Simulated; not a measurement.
# O2F4Sn4, PBEsol: a self-consistent calculation at fixed positions

Program: an electronic-structure code (development build), plane waves with its own PAW datasets. The cell is a crystal's, with a point defect. It was generated, and needn't be a real material.

## Input

Lengths are in Å, energies in eV and positions fractional. Keys for the starting density, mixing and convergence are left out.

```yaml
crystal:
  lattice:
    - [4.656687, 3.94559, -0.098825]
    - [4.689545, -3.983411, 0.047336]
    - [0.728996, 0.088121, -5.007298]
  atoms:
    - { symbol: O, position: [0.375151, 0.392814, 0.750234] }
    - { symbol: O, position: [0.657352, 0.626491, 0.283195] }
    - { symbol: F, position: [0.860167, 0.51321, 0.82428] }
    - { symbol: F, position: [0.490009, 0.124404, 0.20336] }
    - { symbol: Sn, position: [0.126453, 0.527319, 0.213977] }
    - { symbol: F, position: [0.479469, 0.817939, 0.818662] }
    - { symbol: F, position: [0.286004, 0.727732, 0.521824] }
    - { symbol: Sn, position: [0.735327, 0.225322, 0.524363] }
    - { symbol: Sn, position: [0.256701, 0.228646, 0.955225] }
    - { symbol: Sn, position: [0.798568, 0.831378, 0.009753] }
kpoints:
  mp_grid: { grid: [3, 3, 4], shift: [0.5, 0.5, 0.5] }
magnetization:
  spin_polarized: false
scf:
  occupations: { method: fermi_dirac }
  lower_state_search: "off"
hamiltonian:
  pseudopotentials: { kind: paw }
  xc: pbesol
basis:
  ecutwfc: 420
```

## Result

- Free energy: -28111.6140 eV per cell, -2811.1614 eV per atom (its zero depends on the PAW datasets)
- Energy extrapolated to zero smearing: -28111.5922 eV per cell
- Valence electrons: 96
- k-points at the start of the run: 18
- Spin: not polarised

Electrons near each atom are the smooth valence density's integral over a sphere (radii in Å: O 0.95, F 0.96, Sn 1.40). The spheres may overlap, only waves up to 11 Å⁻¹ are summed, and the values aren't ionic charges.

| Atom | Electrons |
|---|---|
| O 1 | 5.95 |
| O 2 | 5.46 |
| F 3 | 6.64 |
| F 4 | 6.70 |
| Sn 5 | 12.22 |
| F 6 | 6.57 |
| F 7 | 6.54 |
| Sn 8 | 11.84 |
| Sn 9 | 13.82 |
| Sn 10 | 12.30 |

Long-wave Fourier components of the smooth valence density, as its integral over the cell times exp(-iG·r), in electrons:

| h k l | d, Å | Re | Im |
|---|---|---|---|
| 0 1 0 | 6.056 | -10.9 | -1.70 |
| 1 0 0 | 5.976 | -7.37 | 0.75 |
| 0 0 1 | 5.001 | 13.2 | -0.19 |
| 1 1 0 | 4.620 | -18.8 | 10.9 |
| 1 0 1 | 4.094 | 4.32 | -9.24 |
| 0 1 1 | 3.996 | 6.12 | 5.31 |
| 1 -1 0 | 3.962 | -4.75 | 4.08 |
| 0 1 -1 | 3.730 | 1.05 | 1.58 |
| 1 1 1 | 3.679 | -24.3 | 9.64 |
| 1 0 -1 | 3.620 | 4.52 | 0.05 |
| 1 1 -1 | 3.165 | -41.8 | -1.95 |
| 1 -1 1 | 3.163 | 22.8 | 2.49 |
| 1 -1 -1 | 3.052 | 23.7 | -6.63 |
| 0 2 0 | 3.028 | -14.7 | -4.20 |

This state isn't known to be the ground state.
